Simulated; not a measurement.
# B2U, PBE: a self-consistent calculation at fixed positions

Program: an electronic-structure code (development build), plane waves with its own PAW datasets. The cell matches entry 1510847 of the Crystallography Open Database, at 1.016 times its volume per atom.

## Input

Lengths are in Å, energies in eV and positions fractional. Keys for the starting density, mixing and convergence are left out.

```yaml
crystal:
  lattice:
    - [3.14633, 0.0, 0.0]
    - [-1.573165, 2.724802, 0.0]
    - [0.0, 0.0, 4.009812]
  atoms:
    - { symbol: B, position: [0.3333, 0.6667, 0.5] }
    - { symbol: B, position: [0.6666, 0.3333, 0.5] }
    - { symbol: U, position: [0.0, 0.0, 0.0] }
kpoints:
  mp_grid: { grid: [7, 7, 5], shift: [0.0, 0.0, 0.0] }
magnetization:
  spin_polarized: false
scf:
  occupations: { method: fermi_dirac }
  lower_state_search: "off"
hamiltonian:
  pseudopotentials: { kind: paw }
  xc: pbe
basis:
  ecutwfc: 420
```

## Result

- Free energy: -14404.1271 eV per cell, -4801.3757 eV per atom (its zero depends on the PAW datasets)
- Energy extrapolated to zero smearing: -14404.0712 eV per cell
- Valence electrons: 20
- k-points at the start of the run: 48
- Spin: not polarised

Electrons near each atom are the smooth valence density's integral over a sphere (radii in Å: B 1.15, U 1.40). The spheres may overlap, only waves up to 11 Å⁻¹ are summed, and the values aren't ionic charges.

| Atom | Electrons |
|---|---|
| B 1 | 3.22 |
| B 2 | 3.22 |
| U 3 | 11.21 |

Long-wave Fourier components of the smooth valence density, as the integral over the cell of the density times exp(-iG·r), in electrons:

| h k l | d, Å | Re | Im |
|---|---|---|---|
| 0 0 1 | 4.010 | 4.13 | 0.00 |
| 0 1 0 | 2.725 | 3.26 | 0.00 |
| 1 0 0 | 2.725 | 3.26 | 0.00 |
| 1 -1 0 | 2.725 | 3.26 | 0.00 |
| 0 1 1 | 2.254 | 3.59 | 0.00 |
| 0 1 -1 | 2.254 | 3.59 | 0.00 |
| 1 0 1 | 2.254 | 3.59 | 0.00 |
| 1 0 -1 | 2.254 | 3.59 | 0.00 |
| 1 -1 1 | 2.254 | 3.59 | 0.00 |
| 1 -1 -1 | 2.254 | 3.59 | 0.00 |
| 0 0 2 | 2.005 | 2.95 | 0.00 |
| 0 1 2 | 1.615 | 0.47 | 0.00 |
| 0 1 -2 | 1.615 | 0.47 | 0.00 |
| 1 0 2 | 1.615 | 0.47 | 0.00 |

This state isn't known to be the ground state.
